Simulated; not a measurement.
# As4Ca2Zn4, PBE: a self-consistent calculation at fixed positions

Program: an electronic-structure code (development build), plane waves with its own PAW datasets. The cell is strained, with displaced atoms. It was generated, and needn't be a real material.

## Input

Lengths are in Å, energies in eV and positions fractional. Keys for the starting density, mixing and convergence are left out.

```yaml
crystal:
  lattice:
    - [6.007891, 3.537716, -0.080762]
    - [-2.002606, 3.537673, -0.013462]
    - [3.948571, -0.058881, 7.183129]
  atoms:
    - { symbol: As, position: [0.029167, 0.558831, 0.249125] }
    - { symbol: As, position: [0.533139, 0.185944, 0.265111] }
    - { symbol: As, position: [0.459103, 0.856952, 0.760183] }
    - { symbol: As, position: [0.912829, 0.372954, 0.762413] }
    - { symbol: Ca, position: [0.023792, 0.03168, 0.992721] }
    - { symbol: Ca, position: [0.510837, 0.561892, 0.959964] }
    - { symbol: Zn, position: [0.355913, 0.345505, 0.631361] }
    - { symbol: Zn, position: [0.825879, 0.855696, 0.643285] }
    - { symbol: Zn, position: [0.126762, 0.202128, 0.412104] }
    - { symbol: Zn, position: [0.654774, 0.705941, 0.362509] }
kpoints:
  mp_grid: { grid: [3, 5, 3], shift: [0.5, 0.0, 0.5] }
magnetization:
  spin_polarized: false
scf:
  occupations: { method: fermi_dirac }
  lower_state_search: "off"
hamiltonian:
  pseudopotentials: { kind: paw }
  xc: pbe
basis:
  ecutwfc: 420
```

## Result

- Free energy: -36338.3990 eV per cell, -3633.8399 eV per atom (its zero depends on the PAW datasets)
- Energy extrapolated to zero smearing: -36338.3978 eV per cell
- Valence electrons: 128
- k-points at the start of the run: 23
- Spin: not polarised

Electrons near each atom are the smooth valence density's integral over a sphere (radii in Å: As 1.40, Ca 1.40, Zn 1.40). The spheres may overlap, only waves up to 11 Å⁻¹ are summed, and the values aren't ionic charges.

| Atom | Electrons |
|---|---|
| As 1 | 14.21 |
| As 2 | 14.20 |
| As 3 | 14.46 |
| As 4 | 14.36 |
| Ca 5 | 8.56 |
| Ca 6 | 8.74 |
| Zn 7 | 11.26 |
| Zn 8 | 11.48 |
| Zn 9 | 11.23 |
| Zn 10 | 11.37 |

Long-wave Fourier components of the smooth valence density, as its integral over the cell times exp(-iG·r), in electrons:

| h k l | d, Å | Re | Im |
|---|---|---|---|
| 0 0 1 | 7.215 | -13.2 | 5.06 |
| 1 0 0 | 6.332 | -1.81 | 5.58 |
| 1 0 1 | 6.222 | -1.38 | -3.83 |
| 1 0 -1 | 4.001 | 2.07 | 3.20 |
| 0 1 -1 | 3.919 | 4.96 | -0.76 |
| 1 0 2 | 3.918 | 3.00 | -12.2 |
| 0 1 0 | 3.906 | -6.17 | -4.84 |
| 0 0 2 | 3.608 | -32.9 | 8.20 |
| 1 1 0 | 3.537 | -23.7 | -7.45 |
| 1 -1 1 | 3.486 | -30.4 | -0.01 |
| 2 0 1 | 3.485 | -27.6 | -5.50 |
| 1 1 -1 | 3.197 | 6.41 | -14.3 |
| 2 0 0 | 3.166 | 34.2 | 2.72 |
| 1 1 1 | 3.155 | 36.2 | 0.98 |

This state isn't known to be the ground state.
